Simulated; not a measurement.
# Ca2Cl2F2, a composed functional: a self-consistent calculation at fixed positions

Program: an electronic-structure code (development build), plane waves with its own PAW datasets. The cell is strained, with displaced atoms. It was generated, and needn't be a real material.

## Input

Lengths are in Å, energies in eV and positions fractional. Keys for the starting density, mixing and convergence are left out.

```yaml
crystal:
  lattice:
    - [3.767952, 0.084906, 0.019976]
    - [0.084906, 4.0257, 0.076378]
    - [0.034976, 0.13373, 6.832398]
  atoms:
    - { symbol: Ca, position: [0.265372, 0.245427, 0.197921] }
    - { symbol: Ca, position: [0.732522, 0.757162, 0.81492] }
    - { symbol: Cl, position: [0.245471, 0.249253, 0.641332] }
    - { symbol: Cl, position: [0.742405, 0.765418, 0.355591] }
    - { symbol: F, position: [0.728061, 0.236569, 0.993692] }
    - { symbol: F, position: [0.250198, 0.762868, 0.997501] }
kpoints:
  mp_grid: { grid: [5, 5, 3], shift: [0.0, 0.5, 0.0] }
magnetization:
  spin_polarized: false
scf:
  occupations: { method: gaussian, width: 0.1198 }
  lower_state_search: "off"
hamiltonian:
  pseudopotentials: { kind: paw }
  xc: { exchange: rpw86, correlation: pbe }
total_charge: -1
basis:
  ecutwfc: 420
```

## Result

- Free energy: -7494.4182 eV per cell, -1249.0697 eV per atom (its zero depends on the PAW datasets)
- Energy extrapolated to zero smearing: -7494.4007 eV per cell
- Valence electrons: 49
- k-points at the start of the run: 38
- Spin: not polarised

Electrons near each atom are the smooth valence density's integral over a sphere (radii in Å: Ca 1.40, Cl 1.28, F 0.96). The spheres may overlap, only waves up to 11 Å⁻¹ are summed, and the values aren't ionic charges.

| Atom | Electrons |
|---|---|
| Ca 1 | 8.65 |
| Ca 2 | 8.67 |
| Cl 3 | 6.33 |
| Cl 4 | 6.33 |
| F 5 | 6.77 |
| F 6 | 6.77 |

Long-wave Fourier components of the smooth valence density, as its integral over the cell times exp(-iG·r), in electrons:

| h k l | d, Å | Re | Im |
|---|---|---|---|
| 0 0 1 | 6.828 | 11.9 | 0.03 |
| 0 1 0 | 4.021 | 2.04 | -0.04 |
| 1 0 0 | 3.765 | -2.32 | -0.06 |
| 0 1 1 | 3.524 | -4.19 | 0.36 |
| 0 0 2 | 3.414 | 0.49 | 1.35 |
| 0 1 -1 | 3.408 | 5.92 | 0.74 |
| 1 0 1 | 3.310 | -6.28 | 0.62 |
| 1 0 -1 | 3.284 | 3.86 | 0.30 |
| 1 1 0 | 2.810 | -6.53 | 0.81 |
| 1 -1 0 | 2.691 | 5.70 | -0.04 |
| 0 1 2 | 2.653 | -11.7 | 0.87 |
| 1 1 1 | 2.630 | 10.8 | 1.10 |
| 1 1 -1 | 2.568 | 9.01 | 0.22 |
| 0 1 -2 | 2.555 | 12.1 | 0.10 |

This state isn't known to be the ground state.
